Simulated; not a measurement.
# AgP2Al2, a composed functional: a self-consistent calculation at fixed positions

Program: an electronic-structure code (development build), plane waves with its own PAW datasets. The cell is a known structure type with other elements put in, at an estimated volume. It was generated, and needn't be a real material.

## Input

Lengths are in Å, energies in eV and positions fractional. Keys for the starting density, mixing and convergence are left out.

```yaml
crystal:
  lattice:
    - [0.0, 3.818114, 0.0]
    - [3.818114, 0.0, 0.0]
    - [1.909057, 1.909057, -6.176417]
  atoms:
    - { symbol: Ag, position: [0.0, 0.0, 0.0] }
    - { symbol: P, position: [0.357, 0.357, 0.286] }
    - { symbol: P, position: [0.643, 0.643, 0.714] }
    - { symbol: Al, position: [0.75, 0.25, 0.5] }
    - { symbol: Al, position: [0.25, 0.75, 0.5] }
kpoints:
  mp_grid: { grid: [5, 5, 3], shift: [0.0, 0.0, 0.0] }
magnetization:
  spin_polarized: false
scf:
  occupations: { method: fermi_dirac }
  lower_state_search: "off"
hamiltonian:
  pseudopotentials: { kind: paw }
  xc:
    exchange: { pbe: { weight: 1.0, kappa: 1.159, mu: 0.1614 } }
    correlation: lyp
basis:
  ecutwfc: 420
```

## Result

- Free energy: -10098.6073 eV per cell, -2019.7215 eV per atom (its zero depends on the PAW datasets)
- Energy extrapolated to zero smearing: -10098.5761 eV per cell
- Valence electrons: 35
- k-points at the start of the run: 24
- Spin: not polarised

Electrons near each atom are the smooth valence density's integral over a sphere (radii in Å: Ag 1.40, P 1.39, Al 1.40). The spheres may overlap, only waves up to 11 Å⁻¹ are summed, and the values aren't ionic charges.

| Atom | Electrons |
|---|---|
| Ag 1 | 17.85 |
| P 2 | 4.84 |
| P 3 | 4.84 |
| Al 4 | 2.70 |
| Al 5 | 2.70 |

Long-wave Fourier components of the smooth valence density, as its integral over the cell times exp(-iG·r), in electrons:

| h k l | d, Å | Re | Im |
|---|---|---|---|
| 0 0 1 | 6.176 | 11.2 | 0.00 |
| 0 1 0 | 3.648 | 11.1 | 0.00 |
| 0 1 1 | 3.648 | 11.1 | 0.00 |
| 1 0 0 | 3.648 | 11.1 | 0.00 |
| 1 0 1 | 3.648 | 11.1 | 0.00 |
| 0 0 2 | 3.088 | 10.7 | 0.00 |
| 0 1 -1 | 2.800 | 15.0 | 0.00 |
| 1 0 -1 | 2.800 | 15.0 | 0.00 |
| 0 1 2 | 2.800 | 15.0 | 0.00 |
| 1 0 2 | 2.800 | 15.0 | 0.00 |
| 1 1 1 | 2.700 | 13.9 | 0.00 |
| 1 -1 0 | 2.700 | 13.9 | 0.00 |
| 1 1 0 | 2.474 | 10.5 | 0.00 |
| 1 1 2 | 2.474 | 10.4 | 0.00 |

This state isn't known to be the ground state.
